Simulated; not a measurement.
# TlBiS2, r2SCAN: a self-consistent calculation at fixed positions

Program: an electronic-structure code (development build), plane waves with its own PAW datasets. The cell is strained, with displaced atoms. It was generated, and needn't be a real material.

## Input

Lengths are in Å, energies in eV and positions fractional. Keys for the starting density, mixing and convergence are left out.

```yaml
crystal:
  lattice:
    - [2.029982, 3.438841, -0.008697]
    - [-2.24567, 3.563369, -0.003005]
    - [0.061785, -2.346072, 6.947775]
  atoms:
    - { symbol: Tl, position: [0.489328, 0.503635, 0.498023] }
    - { symbol: Bi, position: [0.007445, 0.00808, 0.996915] }
    - { symbol: S, position: [0.274209, 0.251211, 0.772938] }
    - { symbol: S, position: [0.72882, 0.73811, 0.212072] }
kpoints:
  mp_grid: { grid: [5, 5, 3], shift: [0.0, 0.0, 0.0] }
magnetization:
  spin_polarized: false
scf:
  occupations: { method: fermi_dirac, width: 0.1019 }
  lower_state_search: "off"
hamiltonian:
  pseudopotentials: { kind: paw }
  xc: r2scan
basis:
  ecutwfc: 500
```

## Result

- Free energy: -25683.0827 eV per cell, -6420.7707 eV per atom (its zero depends on the PAW datasets)
- Energy extrapolated to zero smearing: -25683.0798 eV per cell
- Valence electrons: 40
- k-points at the start of the run: 38
- Spin: not polarised

Electrons near each atom are the smooth valence density's integral over a sphere (radii in Å: Tl 1.40, Bi 1.40, S 1.32). The spheres may overlap, only waves up to 11 Å⁻¹ are summed, and the values aren't ionic charges.

| Atom | Electrons |
|---|---|
| Tl 1 | 11.20 |
| Bi 2 | 12.62 |
| S 3 | 5.27 |
| S 4 | 5.27 |

Long-wave Fourier components of the smooth valence density, as the integral over the cell of the density times exp(-iG·r), in electrons:

| h k l | d, Å | Re | Im |
|---|---|---|---|
| 0 0 1 | 6.944 | 3.58 | 0.21 |
| 0 1 0 | 3.687 | 0.77 | -0.29 |
| 0 1 -1 | 3.524 | 10.5 | -0.83 |
| 1 0 0 | 3.498 | 0.07 | -0.94 |
| 0 0 2 | 3.472 | 10.9 | -0.02 |
| 1 1 -1 | 3.450 | 0.89 | -1.27 |
| 1 0 -1 | 3.365 | 10.2 | 0.20 |
| 1 1 0 | 3.311 | 10.1 | -0.65 |
| 0 1 1 | 3.042 | 20.3 | 0.12 |
| 1 0 1 | 2.928 | 19.2 | 0.52 |
| 1 1 -2 | 2.908 | 19.1 | -1.24 |
| 0 1 -2 | 2.784 | -0.73 | -0.25 |
| 1 0 -2 | 2.708 | -0.24 | -0.74 |
| 1 1 1 | 2.674 | -0.74 | -1.00 |

This state isn't known to be the ground state.
